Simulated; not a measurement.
# GaHSnBa, PBEsol: a self-consistent calculation at fixed positions

Program: an electronic-structure code (development build), plane waves with its own PAW datasets. The cell matches entry 4124025 of the Crystallography Open Database, at 1.036 times its volume per atom.

## Input

Lengths are in Å, energies in eV and positions fractional. Keys for the starting density, mixing and convergence are left out.

```yaml
crystal:
  lattice:
    - [4.645785, 0.0, 0.0]
    - [-2.322893, 4.023369, 0.0]
    - [0.0, 0.0, 5.489967]
  atoms:
    - { symbol: Ga, position: [0.6667, 0.3333, 0.5877] }
    - { symbol: H, position: [0.6667, 0.3333, 0.9092] }
    - { symbol: Sn, position: [0.3333, 0.6667, 0.4594] }
    - { symbol: Ba, position: [0.0, 0.0, 0.0] }
kpoints:
  mp_grid: { grid: [5, 5, 4], shift: [0.0, 0.0, 0.5] }
magnetization:
  spin_polarized: false
scf:
  occupations: { method: gaussian, width: 0.0436 }
  lower_state_search: "off"
hamiltonian:
  pseudopotentials: { kind: paw }
  xc: pbesol
basis:
  ecutwfc: 420
```

## Result

- Free energy: -15573.3139 eV per cell, -3893.3285 eV per atom (its zero depends on the PAW datasets)
- Energy extrapolated to zero smearing: -15573.3139 eV per cell
- Valence electrons: 38
- k-points at the start of the run: 30
- Spin: not polarised

Electrons near each atom are the smooth valence density's integral over a sphere (radii in Å: Ga 1.40, H 0.66, Sn 1.40, Ba 1.40). The spheres may overlap, only waves up to 11 Å⁻¹ are summed, and the values aren't ionic charges.

| Atom | Electrons |
|---|---|
| Ga 1 | 12.02 |
| H 2 | 0.63 |
| Sn 3 | 12.29 |
| Ba 4 | 7.34 |

Long-wave Fourier components of the smooth valence density, as its integral over the cell times exp(-iG·r), in electrons:

| h k l | d, Å | Re | Im |
|---|---|---|---|
| 0 0 1 | 5.490 | -13.4 | 3.53 |
| 1 0 0 | 4.023 | -5.52 | 0.94 |
| 0 1 0 | 4.023 | -5.52 | -0.94 |
| 1 -1 0 | 4.023 | -5.54 | -0.94 |
| 1 0 1 | 3.245 | 5.24 | -0.69 |
| 1 0 -1 | 3.245 | 18.4 | 2.41 |
| 0 1 1 | 3.245 | 18.4 | -2.41 |
| 0 1 -1 | 3.245 | 5.24 | 0.69 |
| 1 -1 1 | 3.245 | 18.4 | -2.41 |
| 1 -1 -1 | 3.245 | 5.25 | 0.69 |
| 0 0 2 | 2.745 | 13.5 | -3.45 |
| 1 1 0 | 2.323 | 16.3 | 0.00 |
| 2 -1 0 | 2.323 | 16.3 | 0.00 |
| 1 -2 0 | 2.323 | 16.3 | 0.00 |

This state isn't known to be the ground state.
